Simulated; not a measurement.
# Co3O6H3, r2SCAN: a self-consistent calculation at fixed positions

Program: an electronic-structure code (development build), plane waves with its own PAW datasets. The cell is a slab in vacuum. It was generated, and needn't be a real material.

## Input

Lengths are in Å, energies in eV and positions fractional. Keys for the starting density, mixing and convergence are left out.

```yaml
crystal:
  lattice:
    - [2.880101, 0.0, 0.0]
    - [-1.348442, -4.42992, 0.0]
    - [0.0, 0.0, 15.38853]
  atoms:
    - { symbol: Co, position: [0.875224, 0.014036, 0.032505] }
    - { symbol: Co, position: [0.48627, 0.181477, 0.204461] }
    - { symbol: Co, position: [0.982667, 0.289883, 0.361932] }
    - { symbol: O, position: [0.297127, 0.843516, 0.102963] }
    - { symbol: O, position: [0.863116, 0.001216, 0.260245] }
    - { symbol: O, position: [0.427474, 0.141963, 0.424316] }
    - { symbol: O, position: [0.073275, 0.299942, 0.130705] }
    - { symbol: O, position: [0.570571, 0.440822, 0.290797] }
    - { symbol: O, position: [0.137992, 0.577979, 0.454092] }
    - { symbol: H, position: [0.20501, 0.596788, 0.114677] }
    - { symbol: H, position: [0.735957, 0.735636, 0.273559] }
    - { symbol: H, position: [0.275739, 0.852262, 0.438964] }
kpoints:
  mp_grid: { grid: [6, 4, 1], shift: [0.0, 0.0, 0.0] }
magnetization:
  spin_polarized: false
scf:
  occupations: { method: fermi_dirac }
  lower_state_search: "off"
hamiltonian:
  pseudopotentials: { kind: paw }
  xc: r2scan
basis:
  ecutwfc: 500
```

## Result

- Free energy: -18845.0862 eV per cell, -1570.4238 eV per atom (its zero depends on the PAW datasets)
- Energy extrapolated to zero smearing: -18844.9451 eV per cell
- Valence electrons: 90
- k-points at the start of the run: 14
- Spin: not polarised

Electrons near each atom are the smooth valence density's integral over a sphere (radii in Å: Co 1.39, O 0.95, H 0.66). The spheres may overlap, only waves up to 11 Å⁻¹ are summed, and the values aren't ionic charges.

| Atom | Electrons |
|---|---|
| Co 1 | 16.57 |
| Co 2 | 18.20 |
| Co 3 | 17.80 |
| O 4 | 5.77 |
| O 5 | 5.85 |
| O 6 | 5.66 |
| O 7 | 5.75 |
| O 8 | 5.83 |
| O 9 | 5.48 |
| H 10 | 0.85 |
| H 11 | 0.73 |
| H 12 | 0.71 |

Long-wave Fourier components of the smooth valence density, as the integral over the cell of the density times exp(-iG·r), in electrons:

| h k l | d, Å | Re | Im |
|---|---|---|---|
| 0 0 1 | 15.389 | 5.78 | -58.2 |
| 0 0 2 | 7.694 | -2.79 | 0.67 |
| 0 0 3 | 5.130 | 7.56 | -16.0 |
| 0 1 0 | 4.430 | 16.9 | -30.9 |
| 0 1 1 | 4.257 | -5.32 | -1.39 |
| 0 1 -1 | 4.257 | 46.8 | 12.4 |
| 0 0 4 | 3.847 | 0.68 | -0.27 |
| 0 1 2 | 3.839 | 14.5 | 0.35 |
| 0 1 -2 | 3.839 | -1.04 | 28.0 |
| 0 1 3 | 3.353 | 5.29 | -5.10 |
| 0 1 -3 | 3.353 | 3.23 | -0.78 |
| 0 0 5 | 3.078 | 12.8 | -10.6 |
| 0 1 4 | 2.905 | 20.7 | 5.10 |
| 0 1 -4 | 2.905 | 4.74 | 10.9 |

This state isn't known to be the ground state. Spin polarisation was switched off, and a magnetic state may lie much lower.
